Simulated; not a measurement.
# Lu2Co4, a composed functional: a self-consistent calculation at fixed positions

Program: an electronic-structure code (development build), plane waves with its own PAW datasets. The cell is disordered. It was generated, and needn't be a real material.

## Input

Lengths are in Å, energies in eV and positions fractional. Keys for the starting density, mixing and convergence are left out.

```yaml
crystal:
  lattice:
    - [4.544841, 0.022476, 0.888558]
    - [0.582092, 4.172804, 0.722107]
    - [-0.213945, -0.226597, 5.088661]
  atoms:
    - { symbol: Lu, position: [0.086974, 0.67488, 0.281639] }
    - { symbol: Lu, position: [0.783227, 0.166801, 0.644545] }
    - { symbol: Co, position: [0.556176, 0.233471, 0.193222] }
    - { symbol: Co, position: [0.617399, 0.744593, 0.033925] }
    - { symbol: Co, position: [0.299465, 0.768845, 0.725599] }
    - { symbol: Co, position: [0.179181, 0.219909, 0.952484] }
kpoints:
  mp_grid: { grid: [4, 4, 4], shift: [0.5, 0.5, 0.0] }
magnetization:
  spin_polarized: false
scf:
  occupations: { method: fermi_dirac }
  lower_state_search: "off"
hamiltonian:
  pseudopotentials: { kind: paw }
  xc: { exchange: { b88: 0.69, pbe: 0.31 }, correlation: vwn5 }
basis:
  ecutwfc: 420
```

## Result

- Free energy: -50321.7368 eV per cell, -8386.9561 eV per atom (its zero depends on the PAW datasets)
- Energy extrapolated to zero smearing: -50321.5185 eV per cell
- Valence electrons: 118
- k-points at the start of the run: 32
- Spin: not polarised

Electrons near each atom are the smooth valence density's integral over a sphere (radii in Å: Lu 1.40, Co 1.39). The spheres may overlap, only waves up to 11 Å⁻¹ are summed, and the values aren't ionic charges.

| Atom | Electrons |
|---|---|
| Lu 1 | 23.19 |
| Lu 2 | 23.10 |
| Co 3 | 16.88 |
| Co 4 | 16.94 |
| Co 5 | 16.73 |
| Co 6 | 16.82 |

Long-wave Fourier components of the smooth valence density, as the integral over the cell of the density times exp(-iG·r), in electrons:

| h k l | d, Å | Re | Im |
|---|---|---|---|
| 0 0 1 | 5.017 | 15.0 | -2.09 |
| 1 0 0 | 4.523 | -1.01 | -2.92 |
| 0 1 0 | 4.192 | 6.39 | 0.74 |
| 1 0 1 | 3.605 | -14.9 | -9.48 |
| 0 1 1 | 3.381 | 7.82 | 16.9 |
| 1 1 0 | 3.345 | 14.8 | 13.2 |
| 1 0 -1 | 3.157 | -11.9 | -7.27 |
| 0 1 -1 | 3.075 | -10.8 | -15.4 |
| 1 1 1 | 3.039 | 0.74 | 0.64 |
| 1 -1 0 | 2.861 | -23.7 | 5.64 |
| 1 1 -1 | 2.583 | -53.2 | -33.8 |
| 0 0 2 | 2.509 | -17.6 | -18.1 |
| 1 -1 1 | 2.505 | 1.09 | 1.20 |
| 1 -1 -1 | 2.466 | 53.9 | 3.14 |

This state isn't known to be the ground state. Spin polarisation was switched off, and a magnetic state may lie much lower.
